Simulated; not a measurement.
# Se8Na8Ni8, PBE: a self-consistent calculation at fixed positions

Program: an electronic-structure code (development build), plane waves with its own PAW datasets. The cell is disordered. It was generated, and needn't be a real material.

## Input

Lengths are in Å, energies in eV and positions fractional. Keys for the starting density, mixing and convergence are left out.

```yaml
crystal:
  lattice:
    - [7.223646, 0.530031, 1.231019]
    - [0.585849, 7.656166, -0.525888]
    - [-0.966437, 0.982966, 7.916399]
  atoms:
    - { symbol: Se, position: [0.795246, 0.98548, 0.564951] }
    - { symbol: Se, position: [0.832661, 0.666337, 0.626922] }
    - { symbol: Se, position: [0.491663, 0.326005, 0.18197] }
    - { symbol: Se, position: [0.537104, 0.5757, 0.348347] }
    - { symbol: Se, position: [0.0939, 0.294677, 0.226026] }
    - { symbol: Se, position: [0.918225, 0.244467, 0.655533] }
    - { symbol: Se, position: [0.334797, 0.830661, 0.457999] }
    - { symbol: Se, position: [0.847196, 0.440863, 0.411291] }
    - { symbol: Na, position: [0.448093, 0.173213, 0.528791] }
    - { symbol: Na, position: [0.140606, 0.946241, 0.153235] }
    - { symbol: Na, position: [0.476561, 0.134819, 0.903924] }
    - { symbol: Na, position: [0.808762, 0.783841, 0.291339] }
    - { symbol: Na, position: [0.194204, 0.512163, 0.457419] }
    - { symbol: Na, position: [0.532882, 0.492555, 0.699761] }
    - { symbol: Na, position: [0.448573, 0.673853, 0.027239] }
    - { symbol: Na, position: [0.154992, 0.409919, 0.824255] }
    - { symbol: Ni, position: [0.788647, 0.481849, 0.084118] }
    - { symbol: Ni, position: [0.877831, 0.185465, 0.961554] }
    - { symbol: Ni, position: [0.095372, 0.599463, 0.110125] }
    - { symbol: Ni, position: [0.126245, 0.923245, 0.702012] }
    - { symbol: Ni, position: [0.530605, 0.852238, 0.69753] }
    - { symbol: Ni, position: [0.488737, 0.004535, 0.230225] }
    - { symbol: Ni, position: [0.780072, 0.164411, 0.293468] }
    - { symbol: Ni, position: [0.907441, 0.834685, 0.932478] }
kpoints:
  mp_grid: { grid: [3, 3, 3], shift: [0.0, 0.0, 0.0] }
magnetization:
  spin_polarized: false
scf:
  occupations: { method: tetrahedron }
  lower_state_search: "off"
hamiltonian:
  pseudopotentials: { kind: paw }
  xc: pbe
basis:
  ecutwfc: 420
```

## Result

- Free energy: -102354.0910 eV per cell, -4264.7538 eV per atom (its zero depends on the PAW datasets)
- Valence electrons: 344
- k-points at the start of the run: 14
- Spin: not polarised

Electrons near each atom are the smooth valence density's integral over a sphere (radii in Å: Se 1.40, Na 1.40, Ni 1.38). The spheres may overlap, only waves up to 11 Å⁻¹ are summed, and the values aren't ionic charges.

| Atom | Electrons |
|---|---|
| Se 1 | 15.17 |
| Se 2 | 15.13 |
| Se 3 | 15.10 |
| Se 4 | 15.25 |
| Se 5 | 15.06 |
| Se 6 | 15.12 |
| Se 7 | 15.13 |
| Se 8 | 15.37 |
| Na 9 | 8.39 |
| Na 10 | 8.44 |
| Na 11 | 8.37 |
| Na 12 | 8.52 |
| Na 13 | 8.46 |
| Na 14 | 8.38 |
| Na 15 | 8.40 |
| Na 16 | 8.34 |
| Ni 17 | 17.35 |
| Ni 18 | 17.29 |
| Ni 19 | 17.41 |
| Ni 20 | 17.23 |
| Ni 21 | 17.44 |
| Ni 22 | 17.38 |
| Ni 23 | 17.54 |
| Ni 24 | 17.20 |

Long-wave Fourier components of the smooth valence density, as its integral over the cell times exp(-iG·r), in electrons:

| h k l | d, Å | Re | Im |
|---|---|---|---|
| 0 0 1 | 8.017 | -9.92 | -29.8 |
| 0 1 0 | 7.620 | 4.49 | 0.41 |
| 1 0 0 | 7.270 | 18.3 | 44.7 |
| 1 1 0 | 5.649 | 7.00 | -16.6 |
| 0 1 1 | 5.632 | -37.4 | 18.7 |
| 1 0 1 | 5.525 | 23.7 | 13.1 |
| 0 1 -1 | 5.421 | 17.5 | -44.1 |
| 1 0 -1 | 5.256 | 21.9 | -22.4 |
| 1 -1 0 | 4.942 | -28.4 | 8.72 |
| 1 1 1 | 4.771 | 5.50 | 23.5 |
| 1 1 -1 | 4.478 | 0.43 | 16.4 |
| 1 -1 1 | 4.225 | -4.15 | 13.8 |
| 1 -1 -1 | 4.190 | 12.0 | -40.7 |
| 0 0 2 | 4.009 | -19.4 | -36.9 |

This state isn't known to be the ground state.
